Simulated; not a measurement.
# Sn2La2Au2, r2SCAN0: a self-consistent calculation at fixed positions

Program: an electronic-structure code (development build), plane waves with its own PAW datasets. The cell is a known structure type with other elements put in, at an estimated volume. It was generated, and needn't be a real material.

## Input

Lengths are in Å, energies in eV and positions fractional. Keys for the starting density, mixing and convergence are left out.

```yaml
crystal:
  lattice:
    - [2.366346, 4.098631, 0.0]
    - [-2.366346, 4.098631, 0.0]
    - [0.0, 0.0, 7.527181]
  atoms:
    - { symbol: Sn, position: [0.6667, 0.6666, 0.47249] }
    - { symbol: Sn, position: [0.3334, 0.3333, 0.97249] }
    - { symbol: La, position: [0.0, 0.0, 0.2498] }
    - { symbol: La, position: [0.0, 0.0, 0.7498] }
    - { symbol: Au, position: [0.6667, 0.6666, 0.07] }
    - { symbol: Au, position: [0.3334, 0.3333, 0.57] }
kpoints:
  mp_grid: { grid: [3, 3, 1], shift: [0, 0, 0] }
magnetization:
  spin_polarized: false
scf:
  occupations: { method: fermi_dirac }
hamiltonian:
  pseudopotentials: { kind: paw }
  xc: r2scan0
basis:
  ecutwfc: 500
```

## Result

The hybrid ran on the mesh above. Its free energy and density were then corrected to a 5×5×3 mesh, by adding the change that an r2SCAN run showed between the two meshes.

- Free energy: -50933.1843 eV per cell, -8488.8641 eV per atom (its zero depends on the PAW datasets)
- Valence electrons: 88
- k-points at the start of the run: 4
- Spin: not polarised

Electrons near each atom are the smooth valence density's integral over a sphere (radii in Å: Sn 1.40, La 1.40, Au 1.40). The spheres may overlap, only waves up to 11 Å⁻¹ are summed, and the values aren't ionic charges.

| Atom | Electrons |
|---|---|
| Sn 1 | 12.42 |
| Sn 2 | 12.42 |
| La 3 | 8.21 |
| La 4 | 8.21 |
| Au 5 | 18.01 |
| Au 6 | 18.01 |

Long-wave Fourier components of the smooth valence density, as its integral over the cell times exp(-iG·r), in electrons:

| h k l | d, Å | Re | Im |
|---|---|---|---|
| 0 1 0 | 4.099 | -12.7 | -0.01 |
| 1 0 0 | 4.099 | -12.7 | 0.01 |
| 1 1 0 | 4.099 | -12.7 | 0.00 |
| 0 0 2 | 3.764 | 24.9 | -14.9 |
| 0 1 1 | 3.600 | 12.8 | 5.11 |
| 0 1 -1 | 3.600 | -12.8 | 5.10 |
| 1 0 1 | 3.600 | 12.8 | 5.10 |
| 1 0 -1 | 3.600 | -12.8 | 5.11 |
| 1 1 1 | 3.600 | -12.8 | -5.10 |
| 1 1 -1 | 3.600 | 12.8 | -5.10 |
| 0 1 2 | 2.772 | -20.9 | 5.74 |
| 0 1 -2 | 2.772 | -20.9 | -5.75 |
| 1 0 2 | 2.772 | -20.9 | 5.75 |
| 1 0 -2 | 2.772 | -20.9 | -5.74 |

This state isn't known to be the ground state.
